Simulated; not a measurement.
# Sr2Pb2Bi2, a composed functional: a self-consistent calculation at fixed positions

Program: an electronic-structure code (development build), plane waves with its own PAW datasets. The cell is a known structure type with other elements put in, at an estimated volume. It was generated, and needn't be a real material.

## Input

Lengths are in Å, energies in eV and positions fractional. Keys for the starting density, mixing and convergence are left out.

```yaml
crystal:
  lattice:
    - [5.10688, 0.0, 0.0]
    - [-2.55344, 4.422688, 0.0]
    - [0.0, 0.0, 8.881531]
  atoms:
    - { symbol: Sr, position: [0.0, 0.0, 0.0] }
    - { symbol: Sr, position: [0.0, 0.0, 0.5] }
    - { symbol: Pb, position: [0.3333, 0.6667, 0.25] }
    - { symbol: Pb, position: [0.6666, 0.3333, 0.75] }
    - { symbol: Bi, position: [0.3333, 0.6667, 0.75] }
    - { symbol: Bi, position: [0.6666, 0.3333, 0.25] }
kpoints:
  mp_grid: { grid: [4, 4, 2], shift: [0.0, 0.0, 0.5] }
magnetization:
  spin_polarized: false
scf:
  occupations: { method: fermi_dirac, width: 0.1122 }
  lower_state_search: "off"
hamiltonian:
  pseudopotentials: { kind: paw }
  xc: { exchange: r2scan, correlation: pbesol }
basis:
  ecutwfc: 500
```

## Result

- Free energy: -55848.8585 eV per cell, -9308.1431 eV per atom (its zero depends on the PAW datasets)
- Energy extrapolated to zero smearing: -55848.8161 eV per cell
- Valence electrons: 78
- k-points at the start of the run: 7
- Spin: not polarised

Electrons near each atom are the smooth valence density's integral over a sphere (radii in Å: Sr 1.40, Pb 1.40, Bi 1.40). The spheres may overlap, only waves up to 11 Å⁻¹ are summed, and the values aren't ionic charges.

| Atom | Electrons |
|---|---|
| Sr 1 | 7.98 |
| Sr 2 | 7.98 |
| Pb 3 | 12.15 |
| Pb 4 | 12.15 |
| Bi 5 | 12.98 |
| Bi 6 | 12.98 |

Long-wave Fourier components of the smooth valence density, as its integral over the cell times exp(-iG·r), in electrons:

| h k l | d, Å | Re | Im |
|---|---|---|---|
| 0 0 2 | 4.441 | -29.1 | 0.00 |
| 0 1 0 | 4.423 | -8.24 | 0.00 |
| 1 0 0 | 4.423 | -8.26 | -0.01 |
| 1 -1 0 | 4.423 | -8.26 | -0.01 |
| 0 1 1 | 3.959 | -1.08 | 0.00 |
| 0 1 -1 | 3.959 | 1.08 | 0.00 |
| 1 0 1 | 3.959 | 1.08 | 0.00 |
| 1 0 -1 | 3.959 | -1.08 | 0.00 |
| 1 -1 1 | 3.959 | -1.08 | 0.00 |
| 1 -1 -1 | 3.959 | 1.08 | 0.00 |
| 0 1 2 | 3.134 | 25.7 | 0.00 |
| 0 1 -2 | 3.134 | 25.7 | 0.00 |
| 1 0 2 | 3.134 | 25.7 | 0.01 |
| 1 0 -2 | 3.134 | 25.7 | 0.01 |

This state isn't known to be the ground state.
